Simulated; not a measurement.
# Tm2Cd2, PBE: a self-consistent calculation at fixed positions

Program: an electronic-structure code (development build), plane waves with its own PAW datasets. The cell is a known structure type with other elements put in, then strained and with its atoms displaced. It was generated, and needn't be a real material.

## Input

Lengths are in Å, energies in eV and positions fractional. Keys for the starting density, mixing and convergence are left out.

```yaml
crystal:
  lattice:
    - [3.16965, -0.051605, -0.00103]
    - [-0.051605, 3.181884, 0.023181]
    - [-0.003175, 0.071476, 9.782845]
  atoms:
    - { symbol: Tm, position: [0.979797, 0.509628, 0.609286] }
    - { symbol: Tm, position: [0.506638, 0.994831, 0.408124] }
    - { symbol: Cd, position: [0.983139, 0.509121, 0.108824] }
    - { symbol: Cd, position: [0.433351, 0.963575, 0.869635] }
kpoints:
  mp_grid: { grid: [6, 6, 2], shift: [0.5, 0.5, 0.5] }
magnetization:
  spin_polarized: false
scf:
  occupations: { method: fermi_dirac }
  lower_state_search: "off"
hamiltonian:
  pseudopotentials: { kind: paw }
  xc: pbe
basis:
  ecutwfc: 420
```

## Result

- Free energy: -42330.9263 eV per cell, -10582.7316 eV per atom (its zero depends on the PAW datasets)
- Energy extrapolated to zero smearing: -42330.6164 eV per cell
- Valence electrons: 86
- k-points at the start of the run: 36
- Spin: not polarised

Electrons near each atom are the smooth valence density's integral over a sphere (radii in Å: Tm 1.40, Cd 1.40). The spheres may overlap, only waves up to 11 Å⁻¹ are summed, and the values aren't ionic charges.

| Atom | Electrons |
|---|---|
| Tm 1 | 21.17 |
| Tm 2 | 21.14 |
| Cd 3 | 18.66 |
| Cd 4 | 18.70 |

Long-wave Fourier components of the smooth valence density, as its integral over the cell times exp(-iG·r), in electrons:

| h k l | d, Å | Re | Im |
|---|---|---|---|
| 0 0 1 | 9.782 | -7.51 | 3.84 |
| 0 0 2 | 4.891 | 14.0 | -0.99 |
| 0 0 3 | 3.261 | -7.29 | -5.34 |
| 0 1 0 | 3.180 | -0.33 | 5.49 |
| 1 0 0 | 3.168 | 1.02 | -1.47 |
| 0 1 1 | 3.038 | -4.60 | 1.12 |
| 1 0 -1 | 3.014 | -0.92 | -5.73 |
| 1 0 1 | 3.014 | 7.10 | -3.74 |
| 0 1 -1 | 3.012 | -0.43 | 1.96 |
| 0 1 2 | 2.684 | -1.92 | 52.2 |
| 1 0 -2 | 2.660 | -7.34 | 51.9 |
| 1 0 2 | 2.659 | 7.67 | -49.5 |
| 0 1 -2 | 2.649 | 1.41 | -51.1 |
| 0 0 4 | 2.446 | -43.9 | -1.14 |

This state isn't known to be the ground state.
